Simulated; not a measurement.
# CuKF3, r2SCAN +U with spin-orbit coupling: a self-consistent calculation at fixed positions

Program: an electronic-structure code (development build), plane waves with its own PAW datasets. The cell is a known structure type with other elements put in, at an estimated volume. It was generated, and needn't be a real material.

## Input

Lengths are in Å, energies in eV and positions fractional. Keys for the starting density, mixing and convergence are left out.

```yaml
crystal:
  lattice:
    - [4.203135, 0.0, 0.0]
    - [0.0, 4.203135, 0.0]
    - [0.0, 0.0, 4.203135]
  atoms:
    - { symbol: Cu, position: [0.0, 0.0, 0.0], spin: 1, spin_axis: [1.0, 0.0, 0.0] }
    - { symbol: K, position: [0.5, 0.5, 0.5] }
    - { symbol: F, position: [0.5, 0.0, 0.0] }
    - { symbol: F, position: [0.0, 0.5, 0.0] }
    - { symbol: F, position: [0.0, 0.0, 0.5] }
kpoints:
  mp_grid: { grid: [4, 4, 4], shift: [0.5, 0.5, 0.5] }
magnetization:
  noncollinear: true
  spin_orbit: true
scf:
  occupations: { method: fermi_dirac }
hamiltonian:
  pseudopotentials: { kind: paw_fr }
  xc: r2scan
  hubbard:
    projectors: all-electron-ortho-atomic
    sites: [{ species: Cu, l: d, u_eff: 5.54 }]
basis:
  ecutwfc: 500
```

## Result

- Free energy: -10602.7598 eV per cell, -2120.5520 eV per atom (its zero depends on the PAW datasets)
- Energy extrapolated to zero smearing: -10602.7598 eV per cell
- Valence electrons: 49
- k-points at the start of the run: 64 (the crystal's symmetry wasn't imposed)
- Spin: spinor wavefunctions
- Total spin moment of the cell: about (1.0, 0.0, 0.0) μB

Electrons near each atom are the smooth valence density's integral over a sphere (radii in Å: Cu 1.40, K 1.40, F 0.96). The spheres may overlap, only waves up to 11 Å⁻¹ are summed, and the values aren't ionic charges. The spin moments are the program's own, under a smooth weight round each atom that overlaps its neighbours', so an atom can show some of a neighbour's spin and they needn't add up to the total.

| Atom | Electrons | Spin moment (x, y, z), μB |
|---|---|---|
| Cu 1 | 18.22 | 0.89, 0.00, 0.00 |
| K 2 | 7.82 | 0.00, 0.00, 0.00 |
| F 3 | 6.72 | 0.04, 0.00, 0.00 |
| F 4 | 6.71 | 0.12, 0.00, 0.00 |
| F 5 | 6.72 | 0.04, 0.00, 0.00 |

Eigenvalues of the Hubbard occupation matrices (spin and orbital together):

- Cu 1 3d: 0.11 0.99 0.99 0.99 0.99 0.99 1.00 1.00 1.00 1.00

Long-wave Fourier components of the smooth valence density, as the integral over the cell of the density times exp(-iG·r), in electrons:

| h k l | d, Å | Re | Im |
|---|---|---|---|
| 0 0 1 | 4.203 | 15.9 | 0.00 |
| 0 1 0 | 4.203 | 16.0 | 0.00 |
| 1 0 0 | 4.203 | 15.9 | 0.00 |
| 0 1 1 | 2.972 | 13.7 | 0.00 |
| 0 1 -1 | 2.972 | 13.7 | 0.00 |
| 1 0 1 | 2.972 | 13.7 | 0.00 |
| 1 0 -1 | 2.972 | 13.7 | 0.00 |
| 1 1 0 | 2.972 | 13.7 | 0.00 |
| 1 -1 0 | 2.972 | 13.7 | 0.00 |
| 1 1 1 | 2.427 | -5.52 | 0.00 |
| 1 1 -1 | 2.427 | -5.52 | 0.00 |
| 1 -1 1 | 2.427 | -5.52 | 0.00 |
| 1 -1 -1 | 2.427 | -5.52 | 0.00 |
| 0 0 2 | 2.102 | 27.6 | 0.00 |

This state isn't known to be the ground state.
